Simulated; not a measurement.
# B2Tb, PBE: a self-consistent calculation at fixed positions

Program: an electronic-structure code (development build), plane waves with its own PAW datasets. The cell is a known structure type with other elements put in, then strained and with its atoms displaced. It was generated, and needn't be a real material.

## Input

Lengths are in Å, energies in eV and positions fractional. Keys for the starting density, mixing and convergence are left out.

```yaml
crystal:
  lattice:
    - [1.777018, 3.133083, -0.06181]
    - [-1.684793, 3.079836, -0.010288]
    - [-0.056989, -0.046043, 3.615342]
  atoms:
    - { symbol: B, position: [0.374727, 0.285477, 0.51068] }
    - { symbol: B, position: [0.628368, 0.723074, 0.475548] }
    - { symbol: Tb, position: [0.986488, 0.001587, 0.97724] }
kpoints:
  mp_grid: { grid: [6, 6, 5], shift: [0.5, 0.5, 0.5] }
magnetization:
  spin_polarized: false
scf:
  occupations: { method: fermi_dirac }
  lower_state_search: "off"
hamiltonian:
  pseudopotentials: { kind: paw }
  xc: pbe
basis:
  ecutwfc: 420
```

## Result

- Free energy: -10251.1112 eV per cell, -3417.0371 eV per atom (its zero depends on the PAW datasets)
- Energy extrapolated to zero smearing: -10250.7481 eV per cell
- Valence electrons: 25
- k-points at the start of the run: 90
- Spin: not polarised

Electrons near each atom are the smooth valence density's integral over a sphere (radii in Å: B 1.15, Tb 1.40). The spheres may overlap, only waves up to 11 Å⁻¹ are summed, and the values aren't ionic charges.

| Atom | Electrons |
|---|---|
| B 1 | 2.84 |
| B 2 | 2.83 |
| Tb 3 | 17.04 |

Long-wave Fourier components of the smooth valence density, as the integral over the cell of the density times exp(-iG·r), in electrons:

| h k l | d, Å | Re | Im |
|---|---|---|---|
| 0 0 1 | 3.613 | 9.60 | 1.76 |
| 1 1 0 | 3.105 | 10.2 | 0.96 |
| 1 0 0 | 3.061 | 9.70 | 1.03 |
| 0 1 0 | 2.985 | 11.1 | -0.10 |
| 1 1 -1 | 2.383 | 10.6 | -0.74 |
| 1 0 -1 | 2.381 | 10.5 | -0.60 |
| 1 1 1 | 2.328 | 9.71 | 1.97 |
| 0 1 1 | 2.318 | 9.51 | 1.21 |
| 1 0 1 | 2.293 | 10.0 | 2.06 |
| 0 1 -1 | 2.285 | 8.97 | -1.37 |
| 0 0 2 | 1.807 | 6.78 | 1.88 |
| 2 1 0 | 1.800 | 7.00 | 1.00 |
| 1 2 0 | 1.753 | 6.51 | 0.39 |
| 1 -1 0 | 1.730 | 6.30 | 0.58 |

This state isn't known to be the ground state. Spin polarisation was switched off, and a magnetic state may lie much lower.
